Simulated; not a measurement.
# Zn6As4, PBE: a self-consistent calculation at fixed positions

Program: an electronic-structure code (development build), plane waves with its own PAW datasets. The cell is a known structure type with other elements put in, at an estimated volume. It was generated, and needn't be a real material.

## Input

Lengths are in Å, energies in eV and positions fractional. Keys for the starting density, mixing and convergence are left out.

```yaml
crystal:
  lattice:
    - [5.886111, 0.0, 0.0]
    - [0.0, 5.886111, 0.0]
    - [0.0, 0.0, 5.886111]
  atoms:
    - { symbol: Zn, position: [0.0, 0.5, 0.5] }
    - { symbol: Zn, position: [0.0, 0.5, 0.0] }
    - { symbol: Zn, position: [0.5, 0.0, 0.5] }
    - { symbol: Zn, position: [0.0, 0.0, 0.5] }
    - { symbol: Zn, position: [0.5, 0.0, 0.0] }
    - { symbol: Zn, position: [0.5, 0.5, 0.0] }
    - { symbol: As, position: [0.25, 0.25, 0.25] }
    - { symbol: As, position: [0.25, 0.75, 0.75] }
    - { symbol: As, position: [0.75, 0.75, 0.25] }
    - { symbol: As, position: [0.75, 0.25, 0.75] }
kpoints:
  mp_grid: { grid: [3, 3, 3], shift: [0.0, 0.0, 0.0] }
magnetization:
  spin_polarized: false
scf:
  occupations: { method: cold, width: 0.0248 }
  lower_state_search: "off"
hamiltonian:
  pseudopotentials: { kind: paw }
  xc: pbe
basis:
  ecutwfc: 420
```

## Result

- Free energy: -39338.4414 eV per cell, -3933.8441 eV per atom (its zero depends on the PAW datasets)
- Energy extrapolated to zero smearing: -39338.4414 eV per cell
- Valence electrons: 132
- k-points at the start of the run: 4
- Spin: not polarised

Electrons near each atom are the smooth valence density's integral over a sphere (radii in Å: Zn 1.40, As 1.40). The spheres may overlap, only waves up to 11 Å⁻¹ are summed, and the values aren't ionic charges.

| Atom | Electrons |
|---|---|
| Zn 1 | 11.31 |
| Zn 2 | 11.31 |
| Zn 3 | 11.31 |
| Zn 4 | 11.31 |
| Zn 5 | 11.31 |
| Zn 6 | 11.31 |
| As 7 | 14.31 |
| As 8 | 14.31 |
| As 9 | 14.31 |
| As 10 | 14.31 |

Long-wave Fourier components of the smooth valence density, as its integral over the cell times exp(-iG·r), in electrons:

| h k l | d, Å | Re | Im |
|---|---|---|---|
| 0 1 1 | 4.162 | -19.2 | 0.00 |
| 0 1 -1 | 4.162 | -19.2 | 0.00 |
| 1 0 1 | 4.162 | -19.2 | 0.00 |
| 1 0 -1 | 4.162 | -19.2 | 0.00 |
| 1 1 0 | 4.162 | -19.2 | 0.00 |
| 1 -1 0 | 4.162 | -19.2 | 0.00 |
| 1 1 1 | 3.398 | 0.00 | 43.5 |
| 1 1 -1 | 3.398 | 0.00 | -43.5 |
| 1 -1 1 | 3.398 | 0.00 | -43.5 |
| 1 -1 -1 | 3.398 | 0.00 | 43.5 |
| 0 0 2 | 2.943 | 10.2 | 0.00 |
| 0 2 0 | 2.943 | 10.2 | 0.00 |
| 2 0 0 | 2.943 | 10.2 | 0.00 |
| 1 1 2 | 2.403 | -14.7 | 0.00 |

This state isn't known to be the ground state.
